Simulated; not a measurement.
# Ba4As4Zn3, BLYP: a self-consistent calculation at fixed positions

Program: an electronic-structure code (development build), plane waves with its own PAW datasets. The system is an isolated atom, molecule or cluster in a periodic box.

## Input

Lengths are in Å, energies in eV and positions fractional. Keys for the starting density, mixing and convergence are left out.

```yaml
crystal:
  lattice:
    - [16.795087, 0.0, 0.0]
    - [0.0, 16.795087, 0.0]
    - [0.0, 0.0, 16.795087]
  atoms:
    - { symbol: Ba, position: [0.395234558, 0.617743903, 0.408292524] }
    - { symbol: Ba, position: [0.395234558, 0.382256097, 0.591707476] }
    - { symbol: As, position: [0.418641842, 0.578148779, 0.591707476] }
    - { symbol: As, position: [0.418641842, 0.421851221, 0.408292524] }
    - { symbol: Zn, position: [0.5, 0.5, 0.5] }
    - { symbol: Ba, position: [0.604765442, 0.382256097, 0.408292524] }
    - { symbol: As, position: [0.581358158, 0.578148779, 0.408292524] }
    - { symbol: Zn, position: [0.5, 0.5, 0.316585048] }
    - { symbol: Ba, position: [0.604765442, 0.617743903, 0.591707476] }
    - { symbol: As, position: [0.581358158, 0.421851221, 0.591707476] }
    - { symbol: Zn, position: [0.5, 0.5, 0.683414952] }
kpoints:
  mp_grid: { grid: [1, 1, 1], shift: [0.0, 0.0, 0.0] }
magnetization:
  spin_polarized: false
scf:
  occupations: { method: gaussian, width: 0.1234 }
  lower_state_search: "off"
hamiltonian:
  pseudopotentials: { kind: paw }
  xc: blyp
basis:
  ecutwfc: 420
```

## Result

- Free energy: -53328.8387 eV per cell, -4848.0762 eV per atom (its zero depends on the PAW datasets)
- Energy extrapolated to zero smearing: -53328.8387 eV per cell
- Valence electrons: 136
- k-points at the start of the run: 1
- Spin: not polarised

Electrons near each atom are the smooth valence density's integral over a sphere (radii in Å: Ba 1.40, As 1.40, Zn 1.40). The spheres may overlap, only waves up to 11 Å⁻¹ are summed, and the values aren't ionic charges.

| Atom | Electrons |
|---|---|
| Ba 1 | 7.40 |
| Ba 2 | 7.40 |
| As 3 | 14.11 |
| As 4 | 14.11 |
| Zn 5 | 11.77 |
| Ba 6 | 7.40 |
| As 7 | 14.11 |
| Zn 8 | 11.27 |
| Ba 9 | 7.40 |
| As 10 | 14.11 |
| Zn 11 | 11.27 |

Long-wave Fourier components of the smooth valence density, as its integral over the cell times exp(-iG·r), in electrons:

| h k l | d, Å | Re | Im |
|---|---|---|---|
| 0 0 1 | 16.795 | -103 | 0.00 |
| 0 1 0 | 16.795 | -116 | 0.00 |
| 1 0 0 | 16.795 | -118 | 0.00 |
| 0 1 1 | 11.876 | 87.2 | 0.00 |
| 0 1 -1 | 11.876 | 87.2 | 0.00 |
| 1 0 1 | 11.876 | 88.2 | 0.00 |
| 1 0 -1 | 11.876 | 88.2 | 0.00 |
| 1 1 0 | 11.876 | 102 | 0.00 |
| 1 -1 0 | 11.876 | 102 | 0.00 |
| 1 1 1 | 9.697 | -75.4 | 0.14 |
| 1 1 -1 | 9.697 | -75.4 | -0.14 |
| 1 -1 1 | 9.697 | -75.4 | -0.14 |
| 1 -1 -1 | 9.697 | -75.4 | 0.14 |
| 0 0 2 | 8.398 | 32.9 | 0.00 |

This state isn't known to be the ground state.
